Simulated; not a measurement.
# Sn2Pd4Tb2, PBE: a self-consistent calculation at fixed positions

Program: an electronic-structure code (development build), plane waves with its own PAW datasets. The cell is strained, with displaced atoms. It was generated, and needn't be a real material.

## Input

Lengths are in Å, energies in eV and positions fractional. Keys for the starting density, mixing and convergence are left out.

```yaml
crystal:
  lattice:
    - [-3.296945, 0.00403, 3.300867]
    - [3.291144, -0.024692, 3.295065]
    - [-0.028722, 6.576178, -0.020661]
  atoms:
    - { symbol: Sn, position: [0.949332, 0.000821, 0.996998] }
    - { symbol: Sn, position: [0.525436, 0.530267, 0.491436] }
    - { symbol: Pd, position: [0.021812, 0.476046, 0.256382] }
    - { symbol: Pd, position: [0.496596, 0.982934, 0.754665] }
    - { symbol: Pd, position: [0.982226, 0.488875, 0.751815] }
    - { symbol: Pd, position: [0.495579, 0.975452, 0.286376] }
    - { symbol: Tb, position: [0.001342, 0.992169, 0.483588] }
    - { symbol: Tb, position: [0.461726, 0.468132, 0.011104] }
kpoints:
  mp_grid: { grid: [4, 4, 3], shift: [0.5, 0.5, 0.5] }
magnetization:
  spin_polarized: false
scf:
  occupations: { method: fermi_dirac }
  lower_state_search: "off"
hamiltonian:
  pseudopotentials: { kind: paw }
  xc: pbe
basis:
  ecutwfc: 420
```

## Result

- Free energy: -59821.8613 eV per cell, -7477.7327 eV per atom (its zero depends on the PAW datasets)
- Energy extrapolated to zero smearing: -59821.0217 eV per cell
- Valence electrons: 138
- k-points at the start of the run: 24
- Spin: not polarised

Electrons near each atom are the smooth valence density's integral over a sphere (radii in Å: Sn 1.40, Pd 1.40, Tb 1.40). The spheres may overlap, only waves up to 11 Å⁻¹ are summed, and the values aren't ionic charges.

| Atom | Electrons |
|---|---|
| Sn 1 | 12.41 |
| Sn 2 | 12.50 |
| Pd 3 | 17.50 |
| Pd 4 | 17.42 |
| Pd 5 | 17.39 |
| Pd 6 | 17.56 |
| Tb 7 | 17.18 |
| Tb 8 | 17.10 |

Long-wave Fourier components of the smooth valence density, as its integral over the cell times exp(-iG·r), in electrons:

| h k l | d, Å | Re | Im |
|---|---|---|---|
| 0 0 1 | 6.576 | -3.63 | -2.89 |
| 1 0 0 | 4.665 | -0.18 | 0.32 |
| 0 1 0 | 4.657 | 0.44 | 0.36 |
| 0 1 -1 | 3.820 | -9.39 | -6.17 |
| 1 0 1 | 3.808 | -9.34 | -1.56 |
| 1 0 -1 | 3.802 | -1.96 | -1.37 |
| 0 1 1 | 3.782 | -10.4 | -5.09 |
| 1 1 0 | 3.298 | -9.13 | -0.78 |
| 1 -1 0 | 3.294 | -7.29 | 8.56 |
| 0 0 2 | 3.288 | -6.55 | 9.66 |
| 1 -1 1 | 2.955 | 6.33 | -0.13 |
| 1 1 -1 | 2.955 | 0.06 | 12.5 |
| 1 1 1 | 2.941 | 3.17 | 7.64 |
| 1 -1 -1 | 2.935 | -1.92 | 6.07 |

This state isn't known to be the ground state.
